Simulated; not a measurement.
# Sb2Cd2Br2S4, r2SCAN: a self-consistent calculation at fixed positions

Program: an electronic-structure code (development build), plane waves with its own PAW datasets. The cell is a slab in vacuum. It was generated, and needn't be a real material.

## Input

Lengths are in Å, energies in eV and positions fractional. Keys for the starting density, mixing and convergence are left out.

```yaml
crystal:
  lattice:
    - [9.649267, 0.0, 0.0]
    - [0.049713, -6.606456, 0.0]
    - [0.0, 0.0, 15.709895]
  atoms:
    - { symbol: Sb, position: [0.316207, 0.453979, 0.185841] }
    - { symbol: Sb, position: [0.689091, 0.389203, 0.050778] }
    - { symbol: Cd, position: [0.003911, 0.911676, 0.114049] }
    - { symbol: Cd, position: [0.502579, 0.921264, 0.116531] }
    - { symbol: Br, position: [0.928825, 0.586218, 0.208625] }
    - { symbol: Br, position: [0.081311, 0.23876, 0.033476] }
    - { symbol: S, position: [0.556579, 0.567475, 0.201159] }
    - { symbol: S, position: [0.452831, 0.269092, 0.034067] }
    - { symbol: S, position: [0.265347, 0.763155, 0.099551] }
    - { symbol: S, position: [0.742725, 0.07157, 0.137993] }
kpoints:
  mp_grid: { grid: [2, 3, 1], shift: [0.5, 0.0, 0.0] }
magnetization:
  spin_polarized: false
scf:
  occupations: { method: fermi_dirac }
  lower_state_search: "off"
hamiltonian:
  pseudopotentials: { kind: paw }
  xc: r2scan
basis:
  ecutwfc: 500
```

## Result

- Free energy: -38746.5103 eV per cell, -3874.6510 eV per atom (its zero depends on the PAW datasets)
- Energy extrapolated to zero smearing: -38746.5044 eV per cell
- Valence electrons: 108
- k-points at the start of the run: 3
- Spin: not polarised

Electrons near each atom are the smooth valence density's integral over a sphere (radii in Å: Sb 1.40, Cd 1.40, Br 1.40, S 1.32). The spheres may overlap, only waves up to 11 Å⁻¹ are summed, and the values aren't ionic charges.

| Atom | Electrons |
|---|---|
| Sb 1 | 12.86 |
| Sb 2 | 12.86 |
| Cd 3 | 18.53 |
| Cd 4 | 18.63 |
| Br 5 | 6.03 |
| Br 6 | 6.05 |
| S 7 | 5.22 |
| S 8 | 5.24 |
| S 9 | 5.26 |
| S 10 | 5.22 |

Long-wave Fourier components of the smooth valence density, as the integral over the cell of the density times exp(-iG·r), in electrons:

| h k l | d, Å | Re | Im |
|---|---|---|---|
| 0 0 1 | 15.710 | 73.3 | -66.7 |
| 1 0 0 | 9.649 | -10.6 | 0.00 |
| 1 0 1 | 8.222 | -10.0 | 9.22 |
| 1 0 -1 | 8.222 | -4.21 | -4.00 |
| 0 0 2 | 7.855 | 7.59 | -76.0 |
| 0 1 0 | 6.606 | 3.91 | 3.06 |
| 1 0 2 | 6.092 | -1.09 | 14.8 |
| 1 0 -2 | 6.092 | 0.50 | 0.04 |
| 0 1 1 | 6.090 | 19.2 | -2.95 |
| 0 1 -1 | 6.090 | -0.35 | -1.72 |
| 1 1 0 | 5.470 | 13.1 | 7.54 |
| 1 -1 0 | 5.432 | 3.11 | -3.05 |
| 0 0 3 | 5.237 | -28.6 | -40.0 |
| 1 1 1 | 5.166 | 21.6 | -4.73 |

This state isn't known to be the ground state.
